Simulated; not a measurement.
# AlNd, PBE: a self-consistent calculation at fixed positions

Program: an electronic-structure code (development build), plane waves with its own PAW datasets. The cell is a slab in vacuum. It was generated, and needn't be a real material.

## Input

Lengths are in Å, energies in eV and positions fractional. Keys for the starting density, mixing and convergence are left out.

```yaml
crystal:
  lattice:
    - [3.697256, 0.0, 0.0]
    - [0.020179, -3.739739, 0.0]
    - [0.0, 0.0, 19.14571298]
  atoms:
    - { symbol: Al, position: [0.953263, 0.074422, 0.55603638] }
    - { symbol: Nd, position: [0.476359, 0.477176, 0.44396362] }
kpoints:
  mp_grid: { grid: [5, 5, 1], shift: [0.0, 0.5, 0.0] }
magnetization:
  spin_polarized: false
scf:
  occupations: { method: fermi_dirac }
  lower_state_search: "off"
hamiltonian:
  pseudopotentials: { kind: paw }
  xc: pbe
efield:
  axis: 3
  dipole_correction: true
  amplitude: -0.148
basis:
  ecutwfc: 420
```

## Result

- Free energy: -7865.1075 eV per cell, -3932.5538 eV per atom (its zero depends on the PAW datasets)
- Energy extrapolated to zero smearing: -7864.7554 eV per cell
- Valence electrons: 17
- k-points at the start of the run: 13
- Spin: not polarised

Electrons near each atom are the smooth valence density's integral over a sphere (radii in Å: Al 1.40, Nd 1.40). The spheres may overlap, only waves up to 11 Å⁻¹ are summed, and the values aren't ionic charges.

| Atom | Electrons |
|---|---|
| Al 1 | 1.65 |
| Nd 2 | 11.49 |

Long-wave Fourier components of the smooth valence density, as its integral over the cell times exp(-iG·r), in electrons:

| h k l | d, Å | Re | Im |
|---|---|---|---|
| 0 0 1 | 19.146 | -15.6 | -3.68 |
| 0 0 2 | 9.573 | 11.8 | 6.56 |
| 0 0 3 | 6.382 | -6.84 | -8.16 |
| 0 0 4 | 4.786 | 2.08 | 8.38 |
| 0 0 5 | 3.829 | 1.64 | -7.40 |
| 0 1 0 | 3.740 | -7.24 | -1.61 |
| 1 0 0 | 3.697 | -7.10 | -0.92 |
| 0 1 1 | 3.670 | 6.46 | 4.38 |
| 0 1 -1 | 3.670 | 6.98 | -1.41 |
| 1 0 1 | 3.630 | 6.12 | 3.73 |
| 1 0 -1 | 3.630 | 7.06 | -2.01 |
| 0 1 2 | 3.483 | -4.77 | -6.35 |
| 0 1 -2 | 3.483 | -5.75 | 4.03 |
| 1 0 2 | 3.449 | -4.33 | -5.83 |

This state isn't known to be the ground state.
